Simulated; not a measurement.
# Al4Ag4Te8, PBE: a self-consistent calculation at fixed positions

Program: an electronic-structure code (development build), plane waves with its own PAW datasets. The cell is a slab in vacuum. It was generated, and needn't be a real material.

## Input

Lengths are in Å, energies in eV and positions fractional. Keys for the starting density, mixing and convergence are left out.

```yaml
crystal:
  lattice:
    - [7.70581, 0.0, 0.0]
    - [2.782325, -5.719367, 0.0]
    - [0.0, 0.0, 26.68223817]
  atoms:
    - { symbol: Al, position: [0.180939, 0.422291, 0.37012696] }
    - { symbol: Al, position: [0.636037, 0.156182, 0.58900203] }
    - { symbol: Al, position: [0.587658, 0.693053, 0.32187294] }
    - { symbol: Al, position: [0.016247, 0.514771, 0.54877803] }
    - { symbol: Ag, position: [0.441078, 0.796761, 0.49519289] }
    - { symbol: Ag, position: [0.841153, 0.598542, 0.70932348] }
    - { symbol: Ag, position: [0.859613, 0.137841, 0.42862419] }
    - { symbol: Ag, position: [0.238033, 0.854494, 0.64782547] }
    - { symbol: Te, position: [0.90517, 0.338449, 0.3634982] }
    - { symbol: Te, position: [0.324114, 0.102862, 0.56346204] }
    - { symbol: Te, position: [0.462938, 0.036102, 0.41205951] }
    - { symbol: Te, position: [0.939825, 0.831439, 0.6233299] }
    - { symbol: Te, position: [0.123196, 0.686581, 0.46270334] }
    - { symbol: Te, position: [0.570154, 0.456278, 0.68362219] }
    - { symbol: Te, position: [0.272133, 0.625558, 0.29067652] }
    - { symbol: Te, position: [0.714961, 0.375066, 0.51220003] }
kpoints:
  mp_grid: { grid: [3, 3, 1], shift: [0.5, 0.0, 0.0] }
magnetization:
  spin_polarized: false
scf:
  occupations: { method: fermi_dirac }
hamiltonian:
  pseudopotentials: { kind: paw }
  xc: pbe
basis:
  ecutwfc: 420
efield:
  axis: 3
  dipole_correction: true
```

## Result

- Free energy: -88350.7439 eV per cell, -5521.9215 eV per atom (its zero depends on the PAW datasets)
- Energy extrapolated to zero smearing: -88350.6916 eV per cell
- Valence electrons: 216
- k-points at the start of the run: 5
- Spin: not polarised

Electrons near each atom are the smooth valence density's integral over a sphere (radii in Å: Al 1.40, Ag 1.40, Te 1.40). The spheres may overlap, only waves up to 11 Å⁻¹ are summed, and the values aren't ionic charges.

| Atom | Electrons |
|---|---|
| Al 1 | 2.03 |
| Al 2 | 1.96 |
| Al 3 | 1.66 |
| Al 4 | 1.82 |
| Ag 5 | 18.18 |
| Ag 6 | 17.88 |
| Ag 7 | 18.30 |
| Ag 8 | 18.06 |
| Te 9 | 14.44 |
| Te 10 | 14.22 |
| Te 11 | 14.07 |
| Te 12 | 14.28 |
| Te 13 | 14.09 |
| Te 14 | 14.05 |
| Te 15 | 14.05 |
| Te 16 | 14.17 |

Long-wave Fourier components of the smooth valence density, as its integral over the cell times exp(-iG·r), in electrons:

| h k l | d, Å | Re | Im |
|---|---|---|---|
| 0 0 1 | 26.682 | -152 | 15.9 |
| 0 0 2 | 13.341 | 31.3 | -7.06 |
| 0 0 3 | 8.894 | 27.7 | -21.0 |
| 1 0 0 | 6.929 | 2.19 | -2.01 |
| 1 0 1 | 6.707 | -10.9 | 2.18 |
| 1 0 -1 | 6.707 | 14.7 | 3.93 |
| 0 0 4 | 6.671 | -3.95 | 39.2 |
| 1 0 2 | 6.149 | -19.2 | 1.60 |
| 1 0 -2 | 6.149 | -3.24 | -9.56 |
| 1 1 0 | 5.840 | 31.1 | -25.4 |
| 0 1 0 | 5.719 | -4.69 | 23.5 |
| 1 1 1 | 5.705 | -14.4 | 15.1 |
| 1 1 -1 | 5.705 | -29.1 | 25.8 |
| 0 1 1 | 5.592 | -36.4 | -11.5 |

This state isn't known to be the ground state.
